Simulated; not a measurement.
# Br4Se4, PBE: a self-consistent calculation at fixed positions

Program: an electronic-structure code (development build), plane waves with its own PAW datasets. The cell is strained, with displaced atoms. It was generated, and needn't be a real material.

## Input

Lengths are in Å, energies in eV and positions fractional. Keys for the starting density, mixing and convergence are left out.

```yaml
crystal:
  lattice:
    - [-13.682933, 0.054512, 0.097207]
    - [-0.005276, -3.338764, 2.662985]
    - [-0.031406, 3.377089, 2.711668]
  atoms:
    - { symbol: Br, position: [0.838488, 0.988391, 0.032937] }
    - { symbol: Br, position: [0.171142, 0.094456, 0.956443] }
    - { symbol: Br, position: [0.681724, 0.423753, 0.533262] }
    - { symbol: Br, position: [0.320399, 0.577223, 0.407093] }
    - { symbol: Se, position: [0.954279, 0.198331, 0.458045] }
    - { symbol: Se, position: [0.035791, 0.393595, 0.149831] }
    - { symbol: Se, position: [0.544294, 0.728978, 0.947907] }
    - { symbol: Se, position: [0.450953, 0.966104, 0.646791] }
kpoints:
  mp_grid: { grid: [2, 4, 4], shift: [0.5, 0.5, 0.5] }
magnetization:
  spin_polarized: false
scf:
  occupations: { method: fermi_dirac }
  lower_state_search: "off"
hamiltonian:
  pseudopotentials: { kind: paw }
  xc: pbe
basis:
  ecutwfc: 420
```

## Result

- Free energy: -33008.2945 eV per cell, -4126.0368 eV per atom (its zero depends on the PAW datasets)
- Energy extrapolated to zero smearing: -33008.2908 eV per cell
- Valence electrons: 92
- k-points at the start of the run: 16
- Spin: not polarised

Electrons near each atom are the smooth valence density's integral over a sphere (radii in Å: Br 1.40, Se 1.40). The spheres may overlap, only waves up to 11 Å⁻¹ are summed, and the values aren't ionic charges.

| Atom | Electrons |
|---|---|
| Br 1 | 6.01 |
| Br 2 | 6.08 |
| Br 3 | 5.90 |
| Br 4 | 5.97 |
| Se 5 | 15.25 |
| Se 6 | 15.39 |
| Se 7 | 14.84 |
| Se 8 | 14.90 |

Long-wave Fourier components of the smooth valence density, as its integral over the cell times exp(-iG·r), in electrons:

| h k l | d, Å | Re | Im |
|---|---|---|---|
| 1 0 0 | 13.682 | 1.35 | 0.36 |
| 2 0 0 | 6.841 | 36.2 | 2.73 |
| 3 0 0 | 4.561 | 1.87 | 1.68 |
| 0 0 1 | 4.225 | 0.13 | -0.65 |
| 0 1 0 | 4.167 | 4.96 | -6.72 |
| 1 0 1 | 4.055 | -1.88 | -25.9 |
| 1 0 -1 | 4.019 | -0.74 | 25.6 |
| 1 1 0 | 3.993 | -8.56 | -34.6 |
| 1 -1 0 | 3.979 | -9.09 | 33.8 |
| 2 0 1 | 3.620 | -1.14 | -18.4 |
| 2 0 -1 | 3.570 | 3.47 | -18.8 |
| 2 1 0 | 3.568 | 7.01 | 11.1 |
| 2 -1 0 | 3.549 | 0.74 | 17.1 |
| 4 0 0 | 3.420 | 16.3 | 2.56 |

This state isn't known to be the ground state.
